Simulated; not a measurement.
# Li8Ca4, r2SCAN: a self-consistent calculation at fixed positions

Program: an electronic-structure code (development build), plane waves with its own PAW datasets. The cell is disordered. It was generated, and needn't be a real material.

## Input

Lengths are in Å, energies in eV and positions fractional. Keys for the starting density, mixing and convergence are left out.

```yaml
crystal:
  lattice:
    - [7.268088, -0.647613, 0.67474]
    - [0.10705, 7.425235, 0.346701]
    - [0.55823, -0.277437, 6.673912]
  atoms:
    - { symbol: Li, position: [0.307197, 0.281853, 0.077979] }
    - { symbol: Li, position: [0.706369, 0.24349, 0.002446] }
    - { symbol: Li, position: [0.002749, 0.536971, 0.662121] }
    - { symbol: Li, position: [0.051156, 0.950186, 0.091641] }
    - { symbol: Li, position: [0.701123, 0.737402, 0.503953] }
    - { symbol: Li, position: [0.041229, 0.545953, 0.222205] }
    - { symbol: Ca, position: [0.925957, 0.114828, 0.571822] }
    - { symbol: Ca, position: [0.701725, 0.681546, 0.026388] }
    - { symbol: Ca, position: [0.507734, 0.277787, 0.469669] }
    - { symbol: Ca, position: [0.300009, 0.838912, 0.418997] }
    - { symbol: Li, position: [0.362948, 0.582923, 0.788331] }
    - { symbol: Li, position: [0.440538, 0.963242, 0.864777] }
kpoints:
  mp_grid: { grid: [3, 3, 3], shift: [0.0, 0.5, 0.0] }
magnetization:
  spin_polarized: false
scf:
  occupations: { method: gaussian, width: 0.0609 }
  lower_state_search: "off"
hamiltonian:
  pseudopotentials: { kind: paw }
  xc: r2scan
basis:
  ecutwfc: 500
```

## Result

- Free energy: -8925.9037 eV per cell, -743.8253 eV per atom (its zero depends on the PAW datasets)
- Energy extrapolated to zero smearing: -8925.8976 eV per cell
- Valence electrons: 64
- k-points at the start of the run: 14
- Spin: not polarised

Electrons near each atom are the smooth valence density's integral over a sphere (radii in Å: Li 1.40, Ca 1.40). The spheres may overlap, only waves up to 11 Å⁻¹ are summed, and the values aren't ionic charges.

| Atom | Electrons |
|---|---|
| Li 1 | 2.44 |
| Li 2 | 2.44 |
| Li 3 | 2.46 |
| Li 4 | 2.43 |
| Li 5 | 2.50 |
| Li 6 | 2.43 |
| Ca 7 | 8.28 |
| Ca 8 | 8.30 |
| Ca 9 | 8.29 |
| Ca 10 | 8.32 |
| Li 11 | 2.48 |
| Li 12 | 2.49 |

Long-wave Fourier components of the smooth valence density, as its integral over the cell times exp(-iG·r), in electrons:

| h k l | d, Å | Re | Im |
|---|---|---|---|
| 0 1 0 | 7.415 | 3.08 | 2.53 |
| 1 0 0 | 7.192 | -5.14 | 2.40 |
| 0 0 1 | 6.595 | -9.09 | -1.94 |
| 1 0 1 | 5.362 | -3.79 | 8.31 |
| 1 -1 0 | 5.359 | 1.69 | -3.81 |
| 1 1 0 | 4.986 | 4.63 | -3.10 |
| 0 1 1 | 4.975 | -3.97 | 7.58 |
| 0 1 -1 | 4.882 | -9.65 | 6.93 |
| 1 0 -1 | 4.478 | 2.93 | 4.47 |
| 1 -1 1 | 4.426 | 0.49 | 0.07 |
| 1 1 1 | 4.268 | -12.0 | -1.67 |
| 1 -1 -1 | 3.935 | 14.7 | -0.57 |
| 1 1 -1 | 3.739 | -11.4 | -4.46 |
| 0 2 0 | 3.707 | -10.1 | -4.57 |

This state isn't known to be the ground state.
